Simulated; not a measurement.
# Ge4Ce4, PBE: a self-consistent calculation at fixed positions

Program: an electronic-structure code (development build), plane waves with its own PAW datasets. The cell is a known structure type with other elements put in, then strained and with its atoms displaced. It was generated, and needn't be a real material.

## Input

Lengths are in Å, energies in eV and positions fractional. Keys for the starting density, mixing and convergence are left out.

```yaml
crystal:
  lattice:
    - [8.270685, 0.055089, 0.043591]
    - [0.026251, 3.895121, -0.039852]
    - [0.031258, -0.05997, 5.953342]
  atoms:
    - { symbol: Ge, position: [0.016325, 0.209363, 0.596186] }
    - { symbol: Ge, position: [0.46938, 0.825604, 0.13016] }
    - { symbol: Ge, position: [0.527247, 0.297049, 0.83145] }
    - { symbol: Ge, position: [0.981537, 0.733875, 0.395709] }
    - { symbol: Ce, position: [0.180115, 0.251335, 0.171251] }
    - { symbol: Ce, position: [0.312078, 0.681599, 0.610212] }
    - { symbol: Ce, position: [0.688667, 0.271194, 0.391895] }
    - { symbol: Ce, position: [0.806166, 0.707807, 0.884111] }
kpoints:
  mp_grid: { grid: [2, 5, 3], shift: [0.5, 0.0, 0.5] }
magnetization:
  spin_polarized: false
scf:
  occupations: { method: fermi_dirac }
  lower_state_search: "off"
hamiltonian:
  pseudopotentials: { kind: paw }
  xc: pbe
basis:
  ecutwfc: 420
```

## Result

- Free energy: -43486.0209 eV per cell, -5435.7526 eV per atom (its zero depends on the PAW datasets)
- Energy extrapolated to zero smearing: -43485.6139 eV per cell
- Valence electrons: 104
- k-points at the start of the run: 15
- Spin: not polarised

Electrons near each atom are the smooth valence density's integral over a sphere (radii in Å: Ge 1.40, Ce 1.40). The spheres may overlap, only waves up to 11 Å⁻¹ are summed, and the values aren't ionic charges.

| Atom | Electrons |
|---|---|
| Ge 1 | 13.41 |
| Ge 2 | 13.04 |
| Ge 3 | 13.15 |
| Ge 4 | 13.45 |
| Ce 5 | 9.43 |
| Ce 6 | 9.46 |
| Ce 7 | 9.41 |
| Ce 8 | 9.37 |

Long-wave Fourier components of the smooth valence density, as the integral over the cell of the density times exp(-iG·r), in electrons:

| h k l | d, Å | Re | Im |
|---|---|---|---|
| 1 0 0 | 8.270 | 0.40 | 0.27 |
| 0 0 1 | 5.952 | -8.61 | -0.61 |
| 1 0 1 | 4.856 | -28.5 | -1.97 |
| 1 0 -1 | 4.807 | -20.6 | 4.87 |
| 2 0 0 | 4.135 | 23.4 | -0.09 |
| 0 1 0 | 3.894 | -1.87 | -1.23 |
| 1 1 0 | 3.542 | 1.52 | -1.11 |
| 1 -1 0 | 3.505 | -0.42 | -2.32 |
| 2 0 1 | 3.413 | -6.28 | 2.90 |
| 2 0 -1 | 3.379 | -1.25 | 0.06 |
| 0 1 -1 | 3.290 | -11.1 | 9.03 |
| 0 1 1 | 3.229 | 14.4 | -2.55 |
| 1 1 -1 | 3.062 | -7.34 | -12.3 |
| 1 -1 1 | 3.051 | 6.77 | 5.58 |

This state isn't known to be the ground state. Spin polarisation was switched off, and a magnetic state may lie much lower.
